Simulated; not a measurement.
# Tl8Ta2In2, PBE: a self-consistent calculation at fixed positions

Program: an electronic-structure code (development build), plane waves with its own PAW datasets. The cell is a slab in vacuum. It was generated, and needn't be a real material.

## Input

Lengths are in Å, energies in eV and positions fractional. Keys for the starting density, mixing and convergence are left out.

```yaml
crystal:
  lattice:
    - [9.338452, 0.0, 0.0]
    - [-0.037128, 7.488104, 0.0]
    - [0.0, 0.0, 15.864346]
  atoms:
    - { symbol: Tl, position: [0.657076, 0.123961, 0.154142] }
    - { symbol: Tl, position: [0.273225, 0.120524, 0.107905] }
    - { symbol: Tl, position: [0.002113, 0.88932, 0.24876] }
    - { symbol: Tl, position: [0.924144, 0.876482, 0.014128] }
    - { symbol: Tl, position: [0.955439, 0.393464, 0.013242] }
    - { symbol: Tl, position: [0.96197, 0.397458, 0.246291] }
    - { symbol: Tl, position: [0.233819, 0.597032, 0.102402] }
    - { symbol: Tl, position: [0.694802, 0.601054, 0.15858] }
    - { symbol: Ta, position: [0.957702, 0.668519, 0.130561] }
    - { symbol: Ta, position: [0.693158, 0.328228, 0.272172] }
    - { symbol: In, position: [0.196572, 0.179415, 0.27377] }
    - { symbol: In, position: [0.462435, 0.819422, 0.130252] }
kpoints:
  mp_grid: { grid: [2, 3, 1], shift: [0.5, 0.5, 0.0] }
magnetization:
  spin_polarized: false
scf:
  occupations: { method: fermi_dirac }
  lower_state_search: "off"
hamiltonian:
  pseudopotentials: { kind: paw }
  xc: pbe
basis:
  ecutwfc: 420
```

## Result

- Free energy: -122597.8236 eV per cell, -10216.4853 eV per atom (its zero depends on the PAW datasets)
- Energy extrapolated to zero smearing: -122597.6286 eV per cell
- Valence electrons: 156
- k-points at the start of the run: 3
- Spin: not polarised

Electrons near each atom are the smooth valence density's integral over a sphere (radii in Å: Tl 1.40, Ta 1.40, In 1.40). The spheres may overlap, only waves up to 11 Å⁻¹ are summed, and the values aren't ionic charges.

| Atom | Electrons |
|---|---|
| Tl 1 | 11.45 |
| Tl 2 | 11.27 |
| Tl 3 | 11.39 |
| Tl 4 | 11.37 |
| Tl 5 | 11.24 |
| Tl 6 | 11.52 |
| Tl 7 | 11.36 |
| Tl 8 | 11.55 |
| Ta 9 | 11.61 |
| Ta 10 | 11.19 |
| In 11 | 11.44 |
| In 12 | 11.49 |

Long-wave Fourier components of the smooth valence density, as its integral over the cell times exp(-iG·r), in electrons:

| h k l | d, Å | Re | Im |
|---|---|---|---|
| 0 0 1 | 15.864 | 73.3 | -108 |
| 1 0 0 | 9.338 | 34.4 | 9.14 |
| 1 0 1 | 8.048 | 21.9 | -13.5 |
| 1 0 -1 | 8.048 | 9.09 | 18.0 |
| 0 0 2 | 7.932 | -27.7 | -66.0 |
| 0 1 0 | 7.488 | -4.40 | -1.16 |
| 0 1 1 | 6.772 | -9.28 | 18.3 |
| 0 1 -1 | 6.772 | 3.68 | 13.0 |
| 1 0 2 | 6.046 | 1.18 | -1.28 |
| 1 0 -2 | 6.046 | 2.98 | -12.8 |
| 1 -1 0 | 5.856 | -9.37 | -17.1 |
| 1 1 0 | 5.828 | -12.5 | -9.32 |
| 1 -1 1 | 5.494 | -25.0 | 4.63 |
| 1 -1 -1 | 5.494 | 7.70 | -7.43 |

This state isn't known to be the ground state.
